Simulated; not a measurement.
# Zr4Pd2Be2Br2O2, a composed functional: a self-consistent calculation at fixed positions

Program: an electronic-structure code (development build), plane waves with its own PAW datasets. The cell is a stack of two films. It was generated, and needn't be a real material.

## Input

Lengths are in Å, energies in eV and positions fractional. Keys for the starting density, mixing and convergence are left out.

```yaml
crystal:
  lattice:
    - [3.471266, -0.008713, -0.043707]
    - [0.822512, 6.235608, 0.049624]
    - [-0.125963, 0.095122, 10.16105]
  atoms:
    - { symbol: Zr, position: [0.609673, 0.986728, 0.148393] }
    - { symbol: Zr, position: [0.518417, 0.145635, 0.425169] }
    - { symbol: Zr, position: [0.85934, 0.427094, 0.240708] }
    - { symbol: Zr, position: [0.776289, 0.586146, 0.526866] }
    - { symbol: Pd, position: [0.276629, 0.624844, 0.041477] }
    - { symbol: Pd, position: [0.209155, 0.807028, 0.339245] }
    - { symbol: Be, position: [0.70418, 0.873031, 0.883451] }
    - { symbol: Be, position: [0.201097, 0.47252, 0.683916] }
    - { symbol: Br, position: [0.735516, 0.257738, 0.885444] }
    - { symbol: Br, position: [0.210912, 0.017562, 0.675019] }
    - { symbol: O, position: [0.163712, 0.637296, 0.881232] }
    - { symbol: O, position: [0.624675, 0.693385, 0.698593] }
kpoints:
  mp_grid: { grid: [5, 3, 2], shift: [0.0, 0.5, 0.5] }
magnetization:
  spin_polarized: false
scf:
  occupations: { method: fermi_dirac }
  lower_state_search: "off"
hamiltonian:
  pseudopotentials: { kind: paw }
  xc: { exchange: { pbe: 0.54, rpbe: 0.46 }, correlation: lyp }
basis:
  ecutwfc: 420
```

## Result

- Free energy: -37580.3806 eV per cell, -3131.6984 eV per atom (its zero depends on the PAW datasets)
- Energy extrapolated to zero smearing: -37580.2479 eV per cell
- Valence electrons: 114
- k-points at the start of the run: 15
- Spin: not polarised

Electrons near each atom are the smooth valence density's integral over a sphere (radii in Å: Zr 1.40, Pd 1.40, Be 1.31, Br 1.40, O 0.95). The spheres may overlap, only waves up to 11 Å⁻¹ are summed, and the values aren't ionic charges.

| Atom | Electrons |
|---|---|
| Zr 1 | 9.98 |
| Zr 2 | 10.01 |
| Zr 3 | 9.99 |
| Zr 4 | 10.37 |
| Pd 5 | 18.03 |
| Pd 6 | 17.43 |
| Be 7 | 1.43 |
| Be 8 | 1.68 |
| Br 9 | 6.09 |
| Br 10 | 6.14 |
| O 11 | 5.81 |
| O 12 | 5.64 |

Long-wave Fourier components of the smooth valence density, as its integral over the cell times exp(-iG·r), in electrons:

| h k l | d, Å | Re | Im |
|---|---|---|---|
| 0 0 1 | 10.157 | -1.20 | -20.0 |
| 0 1 0 | 6.237 | -7.93 | 24.1 |
| 0 1 1 | 5.360 | -5.67 | -1.65 |
| 0 1 -1 | 5.271 | -12.4 | 8.53 |
| 0 0 2 | 5.079 | 1.74 | 4.26 |
| 0 1 2 | 3.975 | -8.42 | 6.84 |
| 0 1 -2 | 3.902 | -12.1 | -1.59 |
| 1 0 0 | 3.442 | -5.80 | -8.67 |
| 0 0 3 | 3.386 | 10.1 | -5.42 |
| 1 0 -1 | 3.287 | 5.62 | -8.98 |
| 1 0 1 | 3.233 | -5.04 | -8.80 |
| 1 1 0 | 3.192 | 10.5 | 1.75 |
| 0 2 0 | 3.118 | -1.71 | -16.8 |
| 1 1 -1 | 3.059 | 6.27 | 20.1 |

This state isn't known to be the ground state.
